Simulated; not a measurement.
# Eu2O2, PBE with spin-orbit coupling: a self-consistent calculation at fixed positions

Program: an electronic-structure code (development build), plane waves with its own PAW datasets. The cell is a known structure type with other elements put in, at an estimated volume. It was generated, and needn't be a real material.

## Input

Lengths are in Å, energies in eV and positions fractional. Keys for the starting density, mixing and convergence are left out.

```yaml
crystal:
  lattice:
    - [2.724573, 2.724573, 5.449146]
    - [-2.724573, 2.724573, 0.0]
    - [2.724573, 2.724573, 0.0]
  atoms:
    - { symbol: Eu, position: [0.0, 0.0, 0.0], spin: 7, spin_axis: [-0.41567, -0.9095, -0.00593] }
    - { symbol: Eu, position: [0.5, 0.5, 0.0], spin: 7, spin_axis: [-0.41567, -0.9095, -0.00593] }
    - { symbol: O, position: [0.0, 0.5, 0.5] }
    - { symbol: O, position: [0.5, 0.0, 0.5] }
kpoints:
  mp_grid: { grid: [4, 5, 6], shift: [0.5, 0.5, 0.5] }
magnetization:
  noncollinear: true
  spin_orbit: true
scf:
  occupations: { method: fermi_dirac, width: 0.1313 }
hamiltonian:
  pseudopotentials: { kind: paw_fr }
  xc: pbe
basis:
  ecutwfc: 420
```

## Result

- Free energy: -18691.8742 eV per cell, -4672.9686 eV per atom (its zero depends on the PAW datasets)
- Energy extrapolated to zero smearing: -18691.7879 eV per cell
- Valence electrons: 46
- k-points at the start of the run: 60
- Spin: spinor wavefunctions
- Total spin moment of the cell: about (-1.8, -1.6, -13.7) μB

Electrons near each atom are the smooth valence density's integral over a sphere (radii in Å: Eu 1.40, O 0.95). The spheres may overlap, only waves up to 11 Å⁻¹ are summed, and the values aren't ionic charges. The spin moments are the program's own, under a smooth weight round each atom that overlaps its neighbours', so an atom can show some of a neighbour's spin and they needn't add up to the total.

| Atom | Electrons | Spin moment (x, y, z), μB |
|---|---|---|
| Eu 1 | 14.75 | -0.82, -0.74, -6.29 |
| Eu 2 | 14.75 | -0.82, -0.74, -6.29 |
| O 3 | 5.52 | 0.00, 0.00, 0.02 |
| O 4 | 5.52 | 0.00, 0.00, 0.02 |

Long-wave Fourier components of the smooth valence density, as its integral over the cell times exp(-iG·r), in electrons:

| h k l | d, Å | Re | Im |
|---|---|---|---|
| 0 0 1 | 3.146 | 10.9 | 0.00 |
| 1 1 0 | 3.146 | 10.9 | 0.00 |
| 1 -1 0 | 3.146 | 10.9 | 0.00 |
| 2 0 1 | 3.146 | 10.9 | 0.00 |
| 1 1 1 | 2.725 | 26.4 | 0.00 |
| 1 -1 1 | 2.725 | 26.4 | 0.00 |
| 2 0 0 | 2.725 | 26.4 | 0.00 |
| 0 2 0 | 1.927 | 16.9 | 0.00 |
| 1 1 -1 | 1.927 | 16.9 | 0.00 |
| 1 -1 -1 | 1.927 | 16.9 | 0.00 |
| 2 0 2 | 1.927 | 16.9 | 0.00 |
| 3 1 1 | 1.927 | 16.9 | 0.00 |
| 3 -1 1 | 1.927 | 16.9 | 0.00 |
| 0 2 1 | 1.643 | 4.12 | 0.00 |

This state isn't known to be the ground state.
